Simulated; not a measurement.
# Ca4Si4Mg4, PBE: a self-consistent calculation at fixed positions

Program: an electronic-structure code (development build), plane waves with its own PAW datasets. The cell is a slab in vacuum. It was generated, and needn't be a real material.

## Input

Lengths are in Å, energies in eV and positions fractional. Keys for the starting density, mixing and convergence are left out.

```yaml
crystal:
  lattice:
    - [8.440441, 0.0, 0.0]
    - [0.041792, 7.259333, 0.0]
    - [0.0, 0.0, 14.680941]
  atoms:
    - { symbol: Ca, position: [0.690478, 0.024422, 0.048853] }
    - { symbol: Ca, position: [0.167637, 0.537861, 0.221804] }
    - { symbol: Ca, position: [0.832514, 0.47871, 0.054697] }
    - { symbol: Ca, position: [0.312454, 0.002929, 0.219534] }
    - { symbol: Si, position: [0.376897, 0.298996, 0.062879] }
    - { symbol: Si, position: [0.826488, 0.223586, 0.239009] }
    - { symbol: Si, position: [0.062387, 0.79507, 0.085061] }
    - { symbol: Si, position: [0.60345, 0.754028, 0.217684] }
    - { symbol: Mg, position: [0.08925, 0.130892, 0.085992] }
    - { symbol: Mg, position: [0.546755, 0.399502, 0.222704] }
    - { symbol: Mg, position: [0.455761, 0.620935, 0.061861] }
    - { symbol: Mg, position: [0.967005, 0.845098, 0.208928] }
kpoints:
  mp_grid: { grid: [2, 3, 1], shift: [0.0, 0.5, 0.0] }
magnetization:
  spin_polarized: false
scf:
  occupations: { method: fermi_dirac, width: 0.0552 }
  lower_state_search: "off"
hamiltonian:
  pseudopotentials: { kind: paw }
  xc: pbe
basis:
  ecutwfc: 420
```

## Result

- Free energy: -17499.3286 eV per cell, -1458.2774 eV per atom (its zero depends on the PAW datasets)
- Energy extrapolated to zero smearing: -17499.2777 eV per cell
- Valence electrons: 96
- k-points at the start of the run: 4
- Spin: not polarised

Electrons near each atom are the smooth valence density's integral over a sphere (radii in Å: Ca 1.40, Si 1.40, Mg 1.40). The spheres may overlap, only waves up to 11 Å⁻¹ are summed, and the values aren't ionic charges.

| Atom | Electrons |
|---|---|
| Ca 1 | 8.33 |
| Ca 2 | 8.43 |
| Ca 3 | 8.36 |
| Ca 4 | 8.41 |
| Si 5 | 3.08 |
| Si 6 | 2.86 |
| Si 7 | 3.43 |
| Si 8 | 2.98 |
| Mg 9 | 9.01 |
| Mg 10 | 8.94 |
| Mg 11 | 8.95 |
| Mg 12 | 9.33 |

Long-wave Fourier components of the smooth valence density, as its integral over the cell times exp(-iG·r), in electrons:

| h k l | d, Å | Re | Im |
|---|---|---|---|
| 0 0 1 | 14.681 | 51.3 | -64.1 |
| 1 0 0 | 8.440 | 0.88 | -1.44 |
| 0 0 2 | 7.340 | -10.6 | -46.7 |
| 1 0 1 | 7.317 | -5.25 | 1.63 |
| 1 0 -1 | 7.317 | 6.21 | 5.12 |
| 0 1 0 | 7.259 | -1.87 | 1.27 |
| 0 1 1 | 6.507 | 1.81 | 0.35 |
| 0 1 -1 | 6.507 | -2.96 | -1.60 |
| 1 0 2 | 5.539 | -3.56 | 7.46 |
| 1 0 -2 | 5.539 | 0.33 | 14.0 |
| 1 1 0 | 5.519 | 12.4 | 0.81 |
| 1 -1 0 | 5.488 | 8.91 | -4.51 |
| 1 1 1 | 5.166 | 9.35 | -13.7 |
| 1 1 -1 | 5.166 | 1.63 | 5.40 |

This state isn't known to be the ground state.
